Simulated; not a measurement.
# Th2Ni4, r2SCAN: a self-consistent calculation at fixed positions

Program: an electronic-structure code (development build), plane waves with its own PAW datasets. The cell is strained, with displaced atoms. It was generated, and needn't be a real material.

## Input

Lengths are in Å, energies in eV and positions fractional. Keys for the starting density, mixing and convergence are left out.

```yaml
crystal:
  lattice:
    - [1.954366, 3.306517, -0.04206]
    - [-2.087995, 3.383667, -0.089016]
    - [0.091024, -0.146699, 7.646159]
  atoms:
    - { symbol: Th, position: [0.005532, 0.99495, 0.008418] }
    - { symbol: Th, position: [0.014211, 0.986957, 0.490337] }
    - { symbol: Ni, position: [0.318421, 0.336281, 0.263365] }
    - { symbol: Ni, position: [0.320048, 0.327196, 0.750875] }
    - { symbol: Ni, position: [0.659488, 0.678435, 0.251021] }
    - { symbol: Ni, position: [0.653499, 0.674295, 0.74594] }
kpoints:
  mp_grid: { grid: [5, 5, 3], shift: [0.0, 0.5, 0.0] }
magnetization:
  spin_polarized: false
scf:
  occupations: { method: cold, width: 0.0875 }
  lower_state_search: "off"
hamiltonian:
  pseudopotentials: { kind: paw }
  xc: r2scan
basis:
  ecutwfc: 500
```

## Result

- Free energy: -49872.2321 eV per cell, -8312.0387 eV per atom (its zero depends on the PAW datasets)
- Energy extrapolated to zero smearing: -49872.2325 eV per cell
- Valence electrons: 96
- k-points at the start of the run: 38
- Spin: not polarised

Electrons near each atom are the smooth valence density's integral over a sphere (radii in Å: Th 1.40, Ni 1.38). The spheres may overlap, only waves up to 11 Å⁻¹ are summed, and the values aren't ionic charges.

| Atom | Electrons |
|---|---|
| Th 1 | 8.57 |
| Th 2 | 8.61 |
| Ni 3 | 18.12 |
| Ni 4 | 17.98 |
| Ni 5 | 18.13 |
| Ni 6 | 17.98 |

Long-wave Fourier components of the smooth valence density, as the integral over the cell of the density times exp(-iG·r), in electrons:

| h k l | d, Å | Re | Im |
|---|---|---|---|
| 0 0 1 | 7.640 | -1.90 | -1.07 |
| 0 0 2 | 3.820 | -48.7 | 2.22 |
| 0 1 0 | 3.517 | -17.3 | 1.30 |
| 1 0 0 | 3.400 | -18.6 | -2.77 |
| 1 1 0 | 3.341 | -21.7 | -1.63 |
| 0 1 -1 | 3.244 | 0.14 | 0.48 |
| 0 1 1 | 3.148 | 1.40 | 0.20 |
| 1 0 -1 | 3.107 | 0.46 | 1.90 |
| 1 0 1 | 3.105 | 0.95 | -0.20 |
| 1 1 -1 | 3.105 | 0.04 | -0.25 |
| 1 1 1 | 3.019 | 1.57 | -0.72 |
| 0 1 -2 | 2.640 | 27.0 | 0.46 |
| 1 1 -2 | 2.564 | 34.4 | 2.49 |
| 0 0 3 | 2.547 | 4.09 | -1.22 |

This state isn't known to be the ground state. Spin polarisation was switched off, and a magnetic state may lie much lower.
